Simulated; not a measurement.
# P2Ag2K4, BLYP: a self-consistent calculation at fixed positions

Program: an electronic-structure code (development build), plane waves with its own PAW datasets. The cell is strained, with displaced atoms. It was generated, and needn't be a real material.

## Input

Lengths are in Å, energies in eV and positions fractional. Keys for the starting density, mixing and convergence are left out.

```yaml
crystal:
  lattice:
    - [4.923423, 3.860111, -0.001475]
    - [4.921547, -3.857718, -0.002282]
    - [0.002284, -0.000626, -5.982171]
  atoms:
    - { symbol: P, position: [0.251888, 0.774255, 0.705259] }
    - { symbol: P, position: [0.81103, 0.223917, 0.240407] }
    - { symbol: Ag, position: [0.506883, 0.494323, 0.98548] }
    - { symbol: Ag, position: [0.505102, 0.506919, 0.534954] }
    - { symbol: K, position: [0.676835, 0.969616, 0.747149] }
    - { symbol: K, position: [0.371818, 0.01052, 0.192903] }
    - { symbol: K, position: [0.936605, 0.715828, 0.257174] }
    - { symbol: K, position: [0.999149, 0.335416, 0.747904] }
kpoints:
  mp_grid: { grid: [3, 3, 3], shift: [0.0, 0.0, 0.5] }
magnetization:
  spin_polarized: false
scf:
  occupations: { method: fermi_dirac }
  lower_state_search: "off"
hamiltonian:
  pseudopotentials: { kind: paw }
  xc: blyp
basis:
  ecutwfc: 420
```

## Result

- Free energy: -22907.5110 eV per cell, -2863.4389 eV per atom (its zero depends on the PAW datasets)
- Energy extrapolated to zero smearing: -22907.5109 eV per cell
- Valence electrons: 84
- k-points at the start of the run: 14
- Spin: not polarised

Electrons near each atom are the smooth valence density's integral over a sphere (radii in Å: P 1.39, Ag 1.40, K 1.40). The spheres may overlap, only waves up to 11 Å⁻¹ are summed, and the values aren't ionic charges.

| Atom | Electrons |
|---|---|
| P 1 | 4.52 |
| P 2 | 4.29 |
| Ag 3 | 18.05 |
| Ag 4 | 18.19 |
| K 5 | 7.87 |
| K 6 | 7.86 |
| K 7 | 7.86 |
| K 8 | 7.86 |

Long-wave Fourier components of the smooth valence density, as the integral over the cell of the density times exp(-iG·r), in electrons:

| h k l | d, Å | Re | Im |
|---|---|---|---|
| 1 0 0 | 6.075 | -26.7 | 5.26 |
| 0 1 0 | 6.072 | -23.4 | 1.87 |
| 0 0 1 | 5.982 | 1.49 | 5.52 |
| 1 1 0 | 4.923 | 22.8 | -2.22 |
| 1 0 1 | 4.263 | -3.81 | -4.75 |
| 0 1 1 | 4.263 | 5.68 | -9.07 |
| 1 0 -1 | 4.262 | -0.38 | 3.57 |
| 0 1 -1 | 4.260 | -2.02 | 3.76 |
| 1 -1 0 | 3.859 | 16.3 | 0.56 |
| 1 1 1 | 3.803 | 0.12 | 4.74 |
| 1 1 -1 | 3.800 | -3.14 | -5.97 |
| 1 -1 -1 | 3.243 | 16.9 | -4.35 |
| 1 -1 1 | 3.243 | -17.9 | -0.47 |
| 2 0 0 | 3.038 | 27.7 | 4.11 |

This state isn't known to be the ground state.
